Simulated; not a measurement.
# Yb2Zn2Sn2, PBE: a self-consistent calculation at fixed positions

Program: an electronic-structure code (development build), plane waves with its own PAW datasets. The cell is strained, with displaced atoms. It was generated, and needn't be a real material.

## Input

Lengths are in Å, energies in eV and positions fractional. Keys for the starting density, mixing and convergence are left out.

```yaml
crystal:
  lattice:
    - [2.295939, 4.019887, 0.002175]
    - [-2.321106, 4.034417, -0.006555]
    - [0.014038, -0.004066, 7.532516]
  atoms:
    - { symbol: Yb, position: [0.94208, 0.074142, 0.246684] }
    - { symbol: Yb, position: [0.000769, 0.982708, 0.764656] }
    - { symbol: Zn, position: [0.320881, 0.300194, 0.070419] }
    - { symbol: Zn, position: [0.683871, 0.644128, 0.537806] }
    - { symbol: Sn, position: [0.325836, 0.313917, 0.494201] }
    - { symbol: Sn, position: [0.694805, 0.618744, 0.975083] }
kpoints:
  mp_grid: { grid: [5, 5, 3], shift: [0.5, 0.0, 0.5] }
magnetization:
  spin_polarized: false
scf:
  occupations: { method: fermi_dirac }
  lower_state_search: "off"
hamiltonian:
  pseudopotentials: { kind: paw }
  xc: pbe
basis:
  ecutwfc: 420
```

## Result

- Free energy: -46279.0719 eV per cell, -7713.1787 eV per atom (its zero depends on the PAW datasets)
- Energy extrapolated to zero smearing: -46278.9950 eV per cell
- Valence electrons: 100
- k-points at the start of the run: 38
- Spin: not polarised

Electrons near each atom are the smooth valence density's integral over a sphere (radii in Å: Yb 1.40, Zn 1.40, Sn 1.40). The spheres may overlap, only waves up to 11 Å⁻¹ are summed, and the values aren't ionic charges.

| Atom | Electrons |
|---|---|
| Yb 1 | 22.08 |
| Yb 2 | 22.04 |
| Zn 3 | 11.30 |
| Zn 4 | 11.28 |
| Sn 5 | 12.39 |
| Sn 6 | 12.39 |

Long-wave Fourier components of the smooth valence density, as its integral over the cell times exp(-iG·r), in electrons:

| h k l | d, Å | Re | Im |
|---|---|---|---|
| 0 0 1 | 7.532 | 1.61 | -0.75 |
| 1 1 0 | 4.027 | 15.8 | -3.40 |
| 0 1 0 | 4.016 | 15.4 | -10.6 |
| 1 0 0 | 3.995 | 20.5 | 7.33 |
| 0 0 2 | 3.766 | -3.34 | -5.32 |
| 1 1 -1 | 3.553 | 0.03 | -3.39 |
| 1 1 1 | 3.550 | 5.14 | -0.55 |
| 0 1 -1 | 3.550 | 18.6 | -0.74 |
| 0 1 1 | 3.538 | -15.0 | 0.60 |
| 1 0 1 | 3.533 | 2.43 | 3.04 |
| 1 0 -1 | 3.525 | 3.91 | -0.17 |
| 0 1 -2 | 2.752 | -38.6 | -0.47 |
| 1 1 -2 | 2.752 | -47.7 | -10.8 |
| 1 1 2 | 2.749 | -42.8 | 3.52 |

This state isn't known to be the ground state.
